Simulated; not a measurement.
# MoSe2, PBE: a self-consistent calculation at fixed positions

Program: an electronic-structure code (development build), plane waves with its own PAW datasets. The cell is a known structure type with other elements put in, then strained and with its atoms displaced. It was generated, and needn't be a real material.

## Input

Lengths are in Å, energies in eV and positions fractional. Keys for the starting density, mixing and convergence are left out.

```yaml
crystal:
  lattice:
    - [1.713712, 2.972381, -0.000145]
    - [-1.701153, 2.96513, 0.000902]
    - [-1.707364, 0.986802, 6.568999]
  atoms:
    - { symbol: Mo, position: [0.005896, 0.996046, 0.998317] }
    - { symbol: Se, position: [0.231632, 0.528336, 0.730782] }
    - { symbol: Se, position: [0.429541, 0.167434, 0.250666] }
kpoints:
  mp_grid: { grid: [6, 6, 3], shift: [0.0, 0.0, 0.5] }
magnetization:
  spin_polarized: false
scf:
  occupations: { method: fermi_dirac }
  lower_state_search: "off"
hamiltonian:
  pseudopotentials: { kind: paw }
  xc: pbe
basis:
  ecutwfc: 420
```

## Result

- Free energy: -15896.0164 eV per cell, -5298.6721 eV per atom (its zero depends on the PAW datasets)
- Energy extrapolated to zero smearing: -15896.0158 eV per cell
- Valence electrons: 46
- k-points at the start of the run: 56
- Spin: not polarised

Electrons near each atom are the smooth valence density's integral over a sphere (radii in Å: Mo 1.40, Se 1.40). The spheres may overlap, only waves up to 11 Å⁻¹ are summed, and the values aren't ionic charges.

| Atom | Electrons |
|---|---|
| Mo 1 | 12.59 |
| Se 2 | 14.96 |
| Se 3 | 15.05 |

Long-wave Fourier components of the smooth valence density, as its integral over the cell times exp(-iG·r), in electrons:

| h k l | d, Å | Re | Im |
|---|---|---|---|
| 0 0 1 | 6.568 | 10.3 | 0.02 |
| 0 0 2 | 3.284 | -14.2 | -2.47 |
| 1 1 0 | 2.936 | -0.62 | 16.7 |
| 1 0 0 | 2.932 | -0.96 | -15.5 |
| 0 1 1 | 2.922 | -2.46 | -15.7 |
| 1 1 1 | 2.843 | 2.81 | 7.95 |
| 1 0 -1 | 2.840 | 1.27 | -9.73 |
| 0 1 0 | 2.830 | 2.09 | -7.03 |
| 1 1 -1 | 2.542 | 10.2 | -9.83 |
| 1 0 1 | 2.540 | 11.5 | 10.8 |
| 0 1 2 | 2.535 | 11.1 | 9.31 |
| 1 1 2 | 2.372 | 14.7 | -14.2 |
| 1 0 -2 | 2.370 | 15.0 | 12.7 |
| 0 1 -1 | 2.363 | 16.2 | 13.3 |

This state isn't known to be the ground state.
